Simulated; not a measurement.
# PtGaHSn, a composed functional: a self-consistent calculation at fixed positions

Program: an electronic-structure code (development build), plane waves with its own PAW datasets. The cell is a known structure type with other elements put in, at an estimated volume. It was generated, and needn't be a real material.

## Input

Lengths are in Å, energies in eV and positions fractional. Keys for the starting density, mixing and convergence are left out.

```yaml
crystal:
  lattice:
    - [4.059463, 0.0, 0.0]
    - [-2.029732, 3.515599, 0.0]
    - [0.0, 0.0, 4.71749]
  atoms:
    - { symbol: Pt, position: [0.0, 0.0, 0.0] }
    - { symbol: Ga, position: [0.6667, 0.3333, 0.5509] }
    - { symbol: H, position: [0.6667, 0.3333, 0.8737] }
    - { symbol: Sn, position: [0.3333, 0.6667, 0.4424] }
kpoints:
  mp_grid: { grid: [3, 3, 2], shift: [0, 0, 0] }
magnetization:
  spin_polarized: false
scf:
  occupations: { method: gaussian, width: 0.1941 }
hamiltonian:
  pseudopotentials: { kind: paw }
  xc: { exchange: pbesol, correlation: pbesol, exx: { coeff: 0.062 } }
basis:
  ecutwfc: 420
```

## Result

The hybrid ran on the mesh above. Its free energy and density were then corrected to a 5×5×4 mesh, by adding the change that a PBEsol run showed between the two meshes.

- Free energy: -22107.5438 eV per cell, -5526.8859 eV per atom (its zero depends on the PAW datasets)
- Valence electrons: 46
- k-points at the start of the run: 8
- Spin: not polarised

Electrons near each atom are the smooth valence density's integral over a sphere (radii in Å: Pt 1.40, Ga 1.40, H 0.66, Sn 1.40). The spheres may overlap, only waves up to 11 Å⁻¹ are summed, and the values aren't ionic charges.

| Atom | Electrons |
|---|---|
| Pt 1 | 16.68 |
| Ga 2 | 12.61 |
| H 3 | 0.62 |
| Sn 4 | 12.43 |

Long-wave Fourier components of the smooth valence density, as its integral over the cell times exp(-iG·r), in electrons:

| h k l | d, Å | Re | Im |
|---|---|---|---|
| 0 0 1 | 4.718 | -5.41 | 0.17 |
| 0 1 0 | 3.516 | 2.53 | -1.19 |
| 1 0 0 | 3.516 | 2.53 | 1.19 |
| 1 -1 0 | 3.516 | 2.52 | -1.19 |
| 0 1 1 | 2.819 | 22.8 | 0.36 |
| 0 1 -1 | 2.819 | 12.7 | 0.87 |
| 1 0 1 | 2.819 | 12.7 | -0.87 |
| 1 0 -1 | 2.819 | 22.8 | -0.36 |
| 1 -1 1 | 2.819 | 22.9 | 0.36 |
| 1 -1 -1 | 2.819 | 12.7 | 0.87 |
| 0 0 2 | 2.359 | 19.4 | 0.10 |
| 1 1 0 | 2.030 | 19.2 | 0.00 |
| 2 -1 0 | 2.030 | 19.2 | 0.00 |
| 1 -2 0 | 2.030 | 19.2 | 0.00 |

This state isn't known to be the ground state.
